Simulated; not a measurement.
# Mg4Cu4O12, PBE +U: a self-consistent calculation at fixed positions

Program: an electronic-structure code (development build), plane waves with its own PAW datasets. The cell is a known structure type with other elements put in, at an estimated volume. It was generated, and needn't be a real material.

## Input

Lengths are in Å, energies in eV and positions fractional. Keys for the starting density, mixing and convergence are left out.

```yaml
crystal:
  lattice:
    - [4.62119769, -6.1109546, -4.16073455]
    - [0.0, -2.83289575, 4.16073455]
    - [5.48276276, 0.0, 0.0]
  atoms:
    - { symbol: Mg, position: [0.142, 0.5, 0.074] }
    - { symbol: Mg, position: [0.642, 0.0, 0.074] }
    - { symbol: Mg, position: [0.358, 0.0, 0.926] }
    - { symbol: Mg, position: [0.858, 0.5, 0.926] }
    - { symbol: Cu, position: [0.358, 0.5, 0.426], spin: 1.0 }
    - { symbol: Cu, position: [0.858, 0.0, 0.426], spin: 1.0 }
    - { symbol: Cu, position: [0.142, 0.0, 0.574], spin: -1.0 }
    - { symbol: Cu, position: [0.642, 0.5, 0.574], spin: -1.0 }
    - { symbol: O, position: [0.4025, 0.6525, 0.75] }
    - { symbol: O, position: [0.9025, 0.1525, 0.75] }
    - { symbol: O, position: [0.25, 0.195, 0.75] }
    - { symbol: O, position: [0.75, 0.695, 0.75] }
    - { symbol: O, position: [0.0975, 0.6525, 0.75] }
    - { symbol: O, position: [0.5975, 0.1525, 0.75] }
    - { symbol: O, position: [0.0975, 0.8475, 0.25] }
    - { symbol: O, position: [0.5975, 0.3475, 0.25] }
    - { symbol: O, position: [0.25, 0.305, 0.25] }
    - { symbol: O, position: [0.75, 0.805, 0.25] }
    - { symbol: O, position: [0.4025, 0.8475, 0.25] }
    - { symbol: O, position: [0.9025, 0.3475, 0.25] }
kpoints:
  mp_grid: { grid: [3, 4, 4], shift: [0.0, 0.0, 0.0] }
magnetization:
  spin_polarized: true
scf:
  occupations: { method: fermi_dirac, width: 0.1258 }
hamiltonian:
  pseudopotentials: { kind: paw }
  xc: pbe
  hubbard:
    projectors: all-electron-ortho-atomic
    sites: [{ species: Cu, l: d, u_eff: 2.0 }]
basis:
  ecutwfc: 420
```

## Result

- Free energy: -40993.1364 eV per cell, -2049.6568 eV per atom (its zero depends on the PAW datasets)
- Energy extrapolated to zero smearing: -40992.8030 eV per cell
- Valence electrons: 188
- k-points at the start of the run: 26
- Spin: collinear
- Total spin moment of the cell: about -4.4 μB

Electrons near each atom are the smooth valence density's integral over a sphere (radii in Å: Mg 1.40, Cu 1.40, O 0.95). The spheres may overlap, only waves up to 11 Å⁻¹ are summed, and the values aren't ionic charges. The spin moments are the program's own, from other spheres that don't overlap.

| Atom | Electrons | Spin moment, μB |
|---|---|---|
| Mg 1 | 10.03 | 0.00 |
| Mg 2 | 10.03 | 0.00 |
| Mg 3 | 10.03 | 0.00 |
| Mg 4 | 10.03 | 0.00 |
| Cu 5 | 18.99 | -0.47 |
| Cu 6 | 18.99 | -0.47 |
| Cu 7 | 18.99 | -0.47 |
| Cu 8 | 18.99 | -0.47 |
| O 9 | 5.59 | -0.19 |
| O 10 | 5.59 | -0.19 |
| O 11 | 5.59 | -0.19 |
| O 12 | 5.59 | -0.19 |
| O 13 | 5.59 | -0.19 |
| O 14 | 5.59 | -0.19 |
| O 15 | 5.59 | -0.19 |
| O 16 | 5.59 | -0.19 |
| O 17 | 5.59 | -0.19 |
| O 18 | 5.59 | -0.19 |
| O 19 | 5.59 | -0.19 |
| O 20 | 5.59 | -0.19 |

Long-wave Fourier components of the smooth valence density, as its integral over the cell times exp(-iG·r), in electrons:

| h k l | d, Å | Re | Im |
|---|---|---|---|
| 0 0 1 | 4.649 | -29.5 | 0.00 |
| 1 -1 0 | 4.161 | 20.2 | 0.00 |
| 1 1 0 | 4.161 | 20.2 | 0.00 |
| 2 0 1 | 4.161 | 20.2 | 0.00 |
| 2 0 0 | 3.696 | -26.0 | 0.00 |
| 1 -1 1 | 3.696 | -26.0 | 0.00 |
| 1 1 1 | 3.696 | -26.1 | 0.00 |
| 1 -1 -1 | 2.723 | -69.3 | 0.00 |
| 1 1 -1 | 2.723 | -69.3 | 0.00 |
| 2 0 2 | 2.723 | -69.3 | 0.00 |
| 0 2 0 | 2.517 | 56.4 | 0.00 |
| 3 -1 1 | 2.517 | 56.4 | 0.00 |
| 3 1 1 | 2.517 | 56.4 | 0.00 |
| 2 0 -1 | 2.350 | -6.32 | 0.00 |

This state isn't known to be the ground state.
